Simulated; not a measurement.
# LaAl3, PBEsol: a self-consistent calculation at fixed positions

Program: an electronic-structure code (development build), plane waves with its own PAW datasets. The cell is a known structure type with other elements put in, at an estimated volume. It was generated, and needn't be a real material.

## Input

Lengths are in Å, energies in eV and positions fractional. Keys for the starting density, mixing and convergence are left out.

```yaml
crystal:
  lattice:
    - [4.4185, 0.0, 0.0]
    - [0.0, 4.4185, 0.0]
    - [0.0, 0.0, 4.4185]
  atoms:
    - { symbol: La, position: [0.0, 0.0, 0.0] }
    - { symbol: Al, position: [0.0, 0.5, 0.5] }
    - { symbol: Al, position: [0.5, 0.0, 0.5] }
    - { symbol: Al, position: [0.5, 0.5, 0.0] }
kpoints:
  mp_grid: { grid: [4, 4, 4], shift: [0.0, 0.0, 0.0] }
magnetization:
  spin_polarized: false
scf:
  occupations: { method: fermi_dirac, width: 0.0174 }
  lower_state_search: "off"
hamiltonian:
  pseudopotentials: { kind: paw }
  xc: pbesol
basis:
  ecutwfc: 420
```

## Result

- Free energy: -7736.0620 eV per cell, -1934.0155 eV per atom (its zero depends on the PAW datasets)
- Energy extrapolated to zero smearing: -7736.0586 eV per cell
- Valence electrons: 20
- k-points at the start of the run: 10
- Spin: not polarised

Electrons near each atom are the smooth valence density's integral over a sphere (radii in Å: La 1.40, Al 1.40). The spheres may overlap, only waves up to 11 Å⁻¹ are summed, and the values aren't ionic charges.

| Atom | Electrons |
|---|---|
| La 1 | 8.40 |
| Al 2 | 1.95 |
| Al 3 | 1.95 |
| Al 4 | 1.95 |

Long-wave Fourier components of the smooth valence density, as the integral over the cell of the density times exp(-iG·r), in electrons:

| h k l | d, Å | Re | Im |
|---|---|---|---|
| 0 0 1 | 4.418 | 5.28 | 0.00 |
| 0 1 0 | 4.418 | 5.28 | 0.00 |
| 1 0 0 | 4.418 | 5.28 | 0.00 |
| 0 1 1 | 3.124 | 3.66 | 0.00 |
| 0 1 -1 | 3.124 | 3.66 | 0.00 |
| 1 0 1 | 3.124 | 3.66 | 0.00 |
| 1 0 -1 | 3.124 | 3.66 | 0.00 |
| 1 1 0 | 3.124 | 3.66 | 0.00 |
| 1 -1 0 | 3.124 | 3.66 | 0.00 |
| 1 1 1 | 2.551 | 3.24 | 0.00 |
| 1 1 -1 | 2.551 | 3.24 | 0.00 |
| 1 -1 1 | 2.551 | 3.24 | 0.00 |
| 1 -1 -1 | 2.551 | 3.24 | 0.00 |
| 0 0 2 | 2.209 | 1.82 | 0.00 |

This state isn't known to be the ground state.
